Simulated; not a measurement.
# Ir8Cm4, a composed functional: a self-consistent calculation at fixed positions

Program: an electronic-structure code (development build), plane waves with its own PAW datasets. The cell is strained, with displaced atoms. It was generated, and needn't be a real material.

## Input

Lengths are in Å, energies in eV and positions fractional. Keys for the starting density, mixing and convergence are left out.

```yaml
crystal:
  lattice:
    - [-3.768356, 0.202002, 3.768118]
    - [3.874231, 0.090971, 3.873994]
    - [-0.111031, 7.622922, 0.292973]
  atoms:
    - { symbol: Ir, position: [0.004078, 0.250701, 0.622376] }
    - { symbol: Ir, position: [0.500014, 0.748749, 0.120841] }
    - { symbol: Ir, position: [0.250185, 0.501944, 0.876034] }
    - { symbol: Ir, position: [0.755236, 0.009604, 0.377947] }
    - { symbol: Ir, position: [0.257234, 0.000456, 0.375416] }
    - { symbol: Ir, position: [0.748237, 0.502064, 0.873165] }
    - { symbol: Ir, position: [0.992989, 0.74291, 0.622951] }
    - { symbol: Ir, position: [0.500445, 0.254333, 0.12111] }
    - { symbol: Cm, position: [0.999913, 0.990885, 0.000849] }
    - { symbol: Cm, position: [0.503896, 0.49659, 0.50069] }
    - { symbol: Cm, position: [0.003138, 0.494621, 0.252827] }
    - { symbol: Cm, position: [0.502584, 0.00758, 0.744146] }
kpoints:
  mp_grid: { grid: [4, 4, 3], shift: [0.0, 0.0, 0.0] }
magnetization:
  spin_polarized: false
scf:
  occupations: { method: gaussian, width: 0.1397 }
  lower_state_search: standard
hamiltonian:
  pseudopotentials: { kind: paw }
  xc: { exchange: r2scan, correlation: pbesol }
basis:
  ecutwfc: 500
```

## Result

- Free energy: -160548.3749 eV per cell, -13379.0312 eV per atom (its zero depends on the PAW datasets)
- Energy extrapolated to zero smearing: -160548.2746 eV per cell
- Valence electrons: 208
- k-points at the start of the run: 26
- Spin: not polarised

Electrons near each atom are the smooth valence density's integral over a sphere (radii in Å: Ir 1.40, Cm 1.40). The spheres may overlap, only waves up to 11 Å⁻¹ are summed, and the values aren't ionic charges.

| Atom | Electrons |
|---|---|
| Ir 1 | 16.12 |
| Ir 2 | 16.09 |
| Ir 3 | 16.10 |
| Ir 4 | 16.10 |
| Ir 5 | 16.16 |
| Ir 6 | 16.20 |
| Ir 7 | 16.13 |
| Ir 8 | 16.13 |
| Cm 9 | 15.55 |
| Cm 10 | 15.57 |
| Cm 11 | 15.57 |
| Cm 12 | 15.56 |

Long-wave Fourier components of the smooth valence density, as its integral over the cell times exp(-iG·r), in electrons:

| h k l | d, Å | Re | Im |
|---|---|---|---|
| 0 0 1 | 7.603 | -0.94 | 0.50 |
| 0 1 0 | 5.476 | -1.26 | -1.22 |
| 1 0 0 | 5.318 | -0.37 | 0.62 |
| 1 0 1 | 4.521 | -12.6 | 9.46 |
| 0 1 1 | 4.516 | -12.1 | -9.27 |
| 0 1 -1 | 4.375 | -10.6 | 13.1 |
| 1 0 -1 | 4.211 | -10.5 | -10.8 |
| 1 -1 0 | 3.819 | -0.06 | -0.91 |
| 1 1 0 | 3.811 | -0.29 | 1.17 |
| 0 0 2 | 3.802 | 2.37 | -0.67 |
| 1 1 1 | 3.518 | 0.72 | -0.76 |
| 1 -1 1 | 3.455 | 2.33 | 0.46 |
| 1 -1 -1 | 3.371 | 0.39 | -0.65 |
| 1 1 -1 | 3.307 | 2.35 | 2.13 |

This state isn't known to be the ground state.
